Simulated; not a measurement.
# Mn2O4, r2SCAN: a self-consistent calculation at fixed positions

Program: an electronic-structure code (development build), plane waves with its own PAW datasets. The cell is a known structure type with other elements put in, at an estimated volume. It was generated, and needn't be a real material.

## Input

Lengths are in Å, energies in eV and positions fractional. Keys for the starting density, mixing and convergence are left out.

```yaml
crystal:
  lattice:
    - [4.40440559, 0.0, 0.0]
    - [0.0, 4.40440559, 0.0]
    - [0.0, 0.0, 2.8952434]
  atoms:
    - { symbol: Mn, position: [0.0, 0.0, 0.0], spin: 3.0 }
    - { symbol: Mn, position: [0.5, 0.5, 0.5], spin: -3.0 }
    - { symbol: O, position: [0.304, 0.304, 0.0] }
    - { symbol: O, position: [0.696, 0.696, 0.0] }
    - { symbol: O, position: [0.804, 0.196, 0.5] }
    - { symbol: O, position: [0.196, 0.804, 0.5] }
kpoints:
  mp_grid: { grid: [4, 4, 6], shift: [0.0, 0.0, 0.0] }
magnetization:
  spin_polarized: true
scf:
  occupations: { method: fermi_dirac, width: 0.0188 }
hamiltonian:
  pseudopotentials: { kind: paw }
  xc: r2scan
basis:
  ecutwfc: 500
```

## Result

- Free energy: -10083.9481 eV per cell, -1680.6580 eV per atom (its zero depends on the PAW datasets)
- Energy extrapolated to zero smearing: -10083.9481 eV per cell
- Valence electrons: 54
- k-points at the start of the run: 28
- Spin: collinear
- Total spin moment of the cell: about 0.0 μB

Electrons near each atom are the smooth valence density's integral over a sphere (radii in Å: Mn 1.40, O 0.95). The spheres may overlap, only waves up to 11 Å⁻¹ are summed, and the values aren't ionic charges. The spin moments are the program's own, from other spheres that don't overlap.

| Atom | Electrons | Spin moment, μB |
|---|---|---|
| Mn 1 | 15.78 | 2.43 |
| Mn 2 | 15.78 | -2.43 |
| O 3 | 5.77 | -0.04 |
| O 4 | 5.77 | -0.04 |
| O 5 | 5.77 | 0.04 |
| O 6 | 5.77 | 0.04 |

Long-wave Fourier components of the smooth valence density, as its integral over the cell times exp(-iG·r), in electrons:

| h k l | d, Å | Re | Im |
|---|---|---|---|
| 1 1 0 | 3.114 | 22.6 | 0.00 |
| 1 -1 0 | 3.114 | 22.6 | 0.00 |
| 0 1 1 | 2.419 | 12.5 | 0.00 |
| 0 1 -1 | 2.419 | 12.5 | 0.00 |
| 1 0 1 | 2.419 | 12.5 | 0.00 |
| 1 0 -1 | 2.419 | 12.5 | 0.00 |
| 0 2 0 | 2.202 | 5.71 | 0.00 |
| 2 0 0 | 2.202 | 5.71 | 0.00 |
| 1 1 1 | 2.120 | -11.7 | 0.00 |
| 1 1 -1 | 2.120 | -11.7 | 0.00 |
| 1 -1 1 | 2.120 | 11.7 | 0.00 |
| 1 -1 -1 | 2.120 | 11.7 | 0.00 |
| 1 2 0 | 1.970 | 7.06 | 0.00 |
| 1 -2 0 | 1.970 | -7.06 | 0.00 |

This state isn't known to be the ground state.
